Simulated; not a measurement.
# Ag2Te4In2, r2SCAN with spin-orbit coupling: a self-consistent calculation at fixed positions

Program: an electronic-structure code (development build), plane waves with its own PAW datasets. The cell is a known structure type with other elements put in, then strained and with its atoms displaced. It was generated, and needn't be a real material.

## Input

Lengths are in Å, energies in eV and positions fractional. Keys for the starting density, mixing and convergence are left out.

```yaml
crystal:
  lattice:
    - [0.032076, 6.323604, 0.010473]
    - [6.293728, 0.032076, 0.021475]
    - [3.142299, 3.167793, -6.086369]
  atoms:
    - { symbol: Ag, position: [0.023807, 0.988304, 0.994456] }
    - { symbol: Ag, position: [0.757892, 0.27549, 0.507098] }
    - { symbol: Te, position: [0.393922, 0.356104, 0.741715] }
    - { symbol: Te, position: [0.649513, 0.11388, 0.225219] }
    - { symbol: Te, position: [0.903319, 0.889336, 0.715575] }
    - { symbol: Te, position: [0.137577, 0.602682, 0.243074] }
    - { symbol: In, position: [0.494211, 0.482069, 0.986973] }
    - { symbol: In, position: [0.242818, 0.722213, 0.524597] }
kpoints:
  mp_grid: { grid: [3, 3, 3], shift: [0.0, 0.5, 0.5] }
magnetization:
  noncollinear: true
  spin_orbit: true
scf:
  occupations: { method: gaussian, width: 0.0136 }
hamiltonian:
  pseudopotentials: { kind: paw_fr }
  xc: r2scan
basis:
  ecutwfc: 500
```

## Result

- Free energy: -54332.1495 eV per cell, -6791.5187 eV per atom (its zero depends on the PAW datasets)
- Energy extrapolated to zero smearing: -54332.1495 eV per cell
- Valence electrons: 128
- k-points at the start of the run: 14
- Spin: spinor wavefunctions, with every site's spin moment under 0.01 μB

Electrons near each atom are the smooth valence density's integral over a sphere (radii in Å: Ag 1.40, Te 1.40, In 1.40). The spheres may overlap, only waves up to 11 Å⁻¹ are summed, and the values aren't ionic charges.

| Atom | Electrons |
|---|---|
| Ag 1 | 18.18 |
| Ag 2 | 18.28 |
| Te 3 | 14.40 |
| Te 4 | 14.20 |
| Te 5 | 14.27 |
| Te 6 | 14.30 |
| In 7 | 11.57 |
| In 8 | 11.57 |

Long-wave Fourier components of the smooth valence density, as the integral over the cell of the density times exp(-iG·r), in electrons:

| h k l | d, Å | Re | Im |
|---|---|---|---|
| 0 0 1 | 6.102 | -0.81 | 3.70 |
| 1 0 0 | 5.622 | 8.38 | 3.12 |
| 0 1 0 | 5.609 | 2.94 | -8.58 |
| 1 0 1 | 5.607 | 4.19 | -9.71 |
| 0 1 1 | 5.578 | 10.5 | 5.53 |
| 1 1 1 | 4.484 | 0.21 | 7.05 |
| 1 -1 0 | 4.438 | -0.02 | -3.25 |
| 1 1 0 | 3.625 | 48.3 | 42.2 |
| 1 1 2 | 3.601 | 51.5 | -45.1 |
| 1 -1 1 | 3.594 | 48.2 | 38.8 |
| 1 -1 -1 | 3.585 | 31.6 | -43.7 |
| 0 1 -1 | 3.427 | 8.07 | 2.37 |
| 1 0 -1 | 3.426 | 0.44 | -7.29 |
| 1 0 2 | 3.416 | 8.55 | 2.33 |

This state isn't known to be the ground state.
